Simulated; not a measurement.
# Ba2WO6Ni, a composed functional: a self-consistent calculation at fixed positions

Program: an electronic-structure code (development build), plane waves with its own PAW datasets. The cell is a known structure type with other elements put in, then strained and with its atoms displaced. It was generated, and needn't be a real material.

## Input

Lengths are in Å, energies in eV and positions fractional. Keys for the starting density, mixing and convergence are left out.

```yaml
crystal:
  lattice:
    - [-0.02245, 4.04046, 3.947806]
    - [4.042325, 0.017724, 3.907632]
    - [4.128535, 4.086496, -0.068486]
  atoms:
    - { symbol: Ba, position: [0.252579, 0.245556, 0.251625] }
    - { symbol: Ba, position: [0.744516, 0.752751, 0.752815] }
    - { symbol: W, position: [0.000925, 0.998837, 0.002969] }
    - { symbol: O, position: [0.768416, 0.233067, 0.232258] }
    - { symbol: O, position: [0.231652, 0.774771, 0.229825] }
    - { symbol: O, position: [0.225543, 0.776081, 0.765471] }
    - { symbol: O, position: [0.763404, 0.233859, 0.771306] }
    - { symbol: O, position: [0.232258, 0.234106, 0.765319] }
    - { symbol: O, position: [0.765495, 0.760952, 0.236591] }
    - { symbol: Ni, position: [0.505043, 0.498537, 0.488888] }
kpoints:
  mp_grid: { grid: [2, 2, 2], shift: [0, 0, 0] }
magnetization:
  spin_polarized: false
scf:
  occupations: { method: fermi_dirac }
hamiltonian:
  pseudopotentials: { kind: paw }
  xc: { preset: r2scan0, exx: 0.238 }
basis:
  ecutwfc: 500
```

## Result

The hybrid ran on the mesh above. Its free energy and density were then corrected to a 4×4×4 mesh, by adding the change that an r2SCAN run showed between the two meshes.

- Free energy: -31581.9017 eV per cell, -3158.1902 eV per atom (its zero depends on the PAW datasets)
- Valence electrons: 88
- k-points at the start of the run: 8
- Spin: not polarised

Electrons near each atom are the smooth valence density's integral over a sphere (radii in Å: Ba 1.40, W 1.40, O 0.95, Ni 1.38). The spheres may overlap, only waves up to 11 Å⁻¹ are summed, and the values aren't ionic charges.

| Atom | Electrons |
|---|---|
| Ba 1 | 7.38 |
| Ba 2 | 7.38 |
| W 3 | 13.93 |
| O 4 | 5.81 |
| O 5 | 5.83 |
| O 6 | 5.80 |
| O 7 | 5.80 |
| O 8 | 5.83 |
| O 9 | 5.82 |
| Ni 10 | 17.33 |

Long-wave Fourier components of the smooth valence density, as its integral over the cell times exp(-iG·r), in electrons:

| h k l | d, Å | Re | Im |
|---|---|---|---|
| 0 0 1 | 4.738 | -1.94 | -1.26 |
| 1 0 0 | 4.668 | -2.22 | 0.51 |
| 1 1 1 | 4.631 | -2.31 | -0.88 |
| 0 1 0 | 4.606 | -1.60 | -0.15 |
| 0 1 1 | 4.095 | 24.4 | 1.18 |
| 1 0 1 | 4.054 | 24.4 | 0.56 |
| 1 1 0 | 3.961 | 24.3 | -0.93 |
| 1 1 2 | 2.904 | 17.9 | 1.45 |
| 1 0 -1 | 2.886 | 17.8 | -1.17 |
| 1 -1 0 | 2.859 | 17.8 | -1.46 |
| 0 1 -1 | 2.843 | 17.6 | -0.81 |
| 2 1 1 | 2.824 | 17.4 | 0.05 |
| 1 2 1 | 2.809 | 17.3 | 0.33 |
| 0 1 2 | 2.491 | -7.56 | -1.98 |

This state isn't known to be the ground state.
